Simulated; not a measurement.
# O3CoNdLa2S2F2, PBEsol +U: a self-consistent calculation at fixed positions

Program: an electronic-structure code (development build), plane waves with its own PAW datasets. The cell is a stack of two films. It was generated, and needn't be a real material.

## Input

Lengths are in Å, energies in eV and positions fractional. Keys for the starting density, mixing and convergence are left out.

```yaml
crystal:
  lattice:
    - [7.893317, 0.036989, 0.001324]
    - [-0.018726, -3.970738, -0.012101]
    - [0.001091, 0.019708, 6.502039]
  atoms:
    - { symbol: O, position: [0.237908, 0.509257, 0.063598] }
    - { symbol: O, position: [0.753911, 0.003074, 0.081815] }
    - { symbol: O, position: [0.055844, 0.003486, 0.212356] }
    - { symbol: Co, position: [0.25001, 0.027331, 0.060294], spin: 3.0 }
    - { symbol: Nd, position: [0.540401, 0.486883, 0.198], spin: 3.0 }
    - { symbol: La, position: [0.260111, 0.028796, 0.525331] }
    - { symbol: La, position: [0.801284, 0.537189, 0.824614] }
    - { symbol: S, position: [0.702723, 0.037176, 0.528222] }
    - { symbol: S, position: [0.389854, 0.543548, 0.811899] }
    - { symbol: F, position: [0.044578, 0.03167, 0.823991] }
    - { symbol: F, position: [0.03666, 0.541132, 0.544685] }
kpoints:
  mp_grid: { grid: [3, 5, 3], shift: [0.0, 0.5, 0.5] }
magnetization:
  spin_polarized: true
scf:
  occupations: { method: fermi_dirac }
hamiltonian:
  pseudopotentials: { kind: paw }
  xc: pbesol
  hubbard:
    projectors: all-electron-ortho-atomic
    sites:
      - { species: Co, l: d, u_eff: 3.35 }
      - { species: Nd, l: f, u_eff: 5.26 }
basis:
  ecutwfc: 420
```

## Result

- Free energy: -29707.4229 eV per cell, -2700.6748 eV per atom (its zero depends on the PAW datasets)
- Energy extrapolated to zero smearing: -29707.3435 eV per cell
- Valence electrons: 97
- k-points at the start of the run: 23
- Spin: collinear
- Total spin moment of the cell: about 1.2 μB

Electrons near each atom are the smooth valence density's integral over a sphere (radii in Å: O 0.95, Co 1.39, Nd 1.40, La 1.40, S 1.32, F 0.96). The spheres may overlap, only waves up to 11 Å⁻¹ are summed, and the values aren't ionic charges. The spin moments are the program's own, from other spheres that don't overlap.

| Atom | Electrons | Spin moment, μB |
|---|---|---|
| O 1 | 5.54 | -0.05 |
| O 2 | 5.46 | -0.01 |
| O 3 | 5.43 | -0.17 |
| Co 4 | 16.96 | -1.86 |
| Nd 5 | 11.43 | 3.06 |
| La 6 | 8.14 | 0.04 |
| La 7 | 8.10 | 0.00 |
| S 8 | 5.21 | 0.00 |
| S 9 | 5.33 | -0.03 |
| F 10 | 6.66 | -0.02 |
| F 11 | 6.64 | 0.00 |

Long-wave Fourier components of the smooth valence density, as its integral over the cell times exp(-iG·r), in electrons:

| h k l | d, Å | Re | Im |
|---|---|---|---|
| 1 0 0 | 7.893 | 4.18 | -17.0 |
| 0 0 1 | 6.502 | 18.6 | -4.96 |
| 1 0 1 | 5.019 | -8.77 | 1.59 |
| 1 0 -1 | 5.018 | 2.17 | -18.0 |
| 0 1 0 | 3.971 | 11.0 | -2.27 |
| 2 0 0 | 3.946 | -14.7 | -8.30 |
| 1 -1 0 | 3.561 | 13.9 | -12.9 |
| 1 1 0 | 3.534 | 8.76 | -11.1 |
| 0 1 -1 | 3.398 | 10.1 | 3.47 |
| 0 1 1 | 3.380 | 5.39 | -6.80 |
| 2 0 1 | 3.374 | -22.9 | 3.40 |
| 2 0 -1 | 3.373 | -6.66 | 1.35 |
| 0 0 2 | 3.251 | 8.73 | -18.1 |
| 1 -1 1 | 3.130 | 12.0 | -10.2 |

This state isn't known to be the ground state. An open f shell has many self-consistent states, and a run often ends in a higher one.
